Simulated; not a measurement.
# NaZn4As3, PBE: a self-consistent calculation at fixed positions

Program: an electronic-structure code (development build), plane waves with its own PAW datasets. The cell matches entry 4326072 of the Crystallography Open Database, at 1.007 times its volume per atom.

## Input

Lengths are in Å, energies in eV and positions fractional. Keys for the starting density, mixing and convergence are left out.

```yaml
crystal:
  lattice:
    - [2.089705, 3.619469, 0.0]
    - [-2.089705, 3.619469, 0.0]
    - [0.0, -2.41298, 10.979628]
  atoms:
    - { symbol: Na, position: [0.5, 0.5, 0.5] }
    - { symbol: Zn, position: [0.09206, 0.09206, 0.27618] }
    - { symbol: Zn, position: [0.90794, 0.90794, 0.72382] }
    - { symbol: Zn, position: [0.3006, 0.3006, 0.9018] }
    - { symbol: Zn, position: [0.6994, 0.6994, 0.0982] }
    - { symbol: As, position: [0.22599, 0.22599, 0.67797] }
    - { symbol: As, position: [0.77401, 0.77401, 0.32203] }
    - { symbol: As, position: [0.0, 0.0, 0.0] }
kpoints:
  mp_grid: { grid: [5, 5, 2], shift: [0.0, 0.0, 0.5] }
magnetization:
  spin_polarized: false
scf:
  occupations: { method: fermi_dirac, width: 0.035 }
  lower_state_search: "off"
hamiltonian:
  pseudopotentials: { kind: paw }
  xc: pbe
basis:
  ecutwfc: 420
```

## Result

- Free energy: -29332.9206 eV per cell, -3666.6151 eV per atom (its zero depends on the PAW datasets)
- Energy extrapolated to zero smearing: -29332.9187 eV per cell
- Valence electrons: 102
- k-points at the start of the run: 15
- Spin: not polarised

Electrons near each atom are the smooth valence density's integral over a sphere (radii in Å: Na 1.40, Zn 1.40, As 1.40). The spheres may overlap, only waves up to 11 Å⁻¹ are summed, and the values aren't ionic charges.

| Atom | Electrons |
|---|---|
| Na 1 | 8.22 |
| Zn 2 | 11.31 |
| Zn 3 | 11.31 |
| Zn 4 | 11.22 |
| Zn 5 | 11.22 |
| As 6 | 14.24 |
| As 7 | 14.24 |
| As 8 | 14.18 |

Long-wave Fourier components of the smooth valence density, as its integral over the cell times exp(-iG·r), in electrons:

| h k l | d, Å | Re | Im |
|---|---|---|---|
| 0 0 1 | 10.980 | 8.23 | 0.00 |
| 0 0 2 | 5.490 | -8.26 | 0.00 |
| 0 0 3 | 3.660 | 30.1 | 0.00 |
| 1 0 0 | 3.598 | 17.2 | 0.00 |
| 0 1 0 | 3.598 | 17.2 | 0.00 |
| 1 1 -1 | 3.598 | 17.2 | 0.00 |
| 1 0 -1 | 3.535 | -10.4 | 0.00 |
| 0 1 -1 | 3.535 | -10.4 | 0.00 |
| 1 1 0 | 3.535 | -10.4 | 0.00 |
| 1 0 1 | 3.313 | 28.6 | 0.00 |
| 0 1 1 | 3.313 | 28.6 | 0.00 |
| 1 1 -2 | 3.313 | 28.6 | 0.00 |
| 1 0 -2 | 3.172 | -16.1 | 0.00 |
| 0 1 -2 | 3.172 | -16.1 | 0.00 |

This state isn't known to be the ground state.
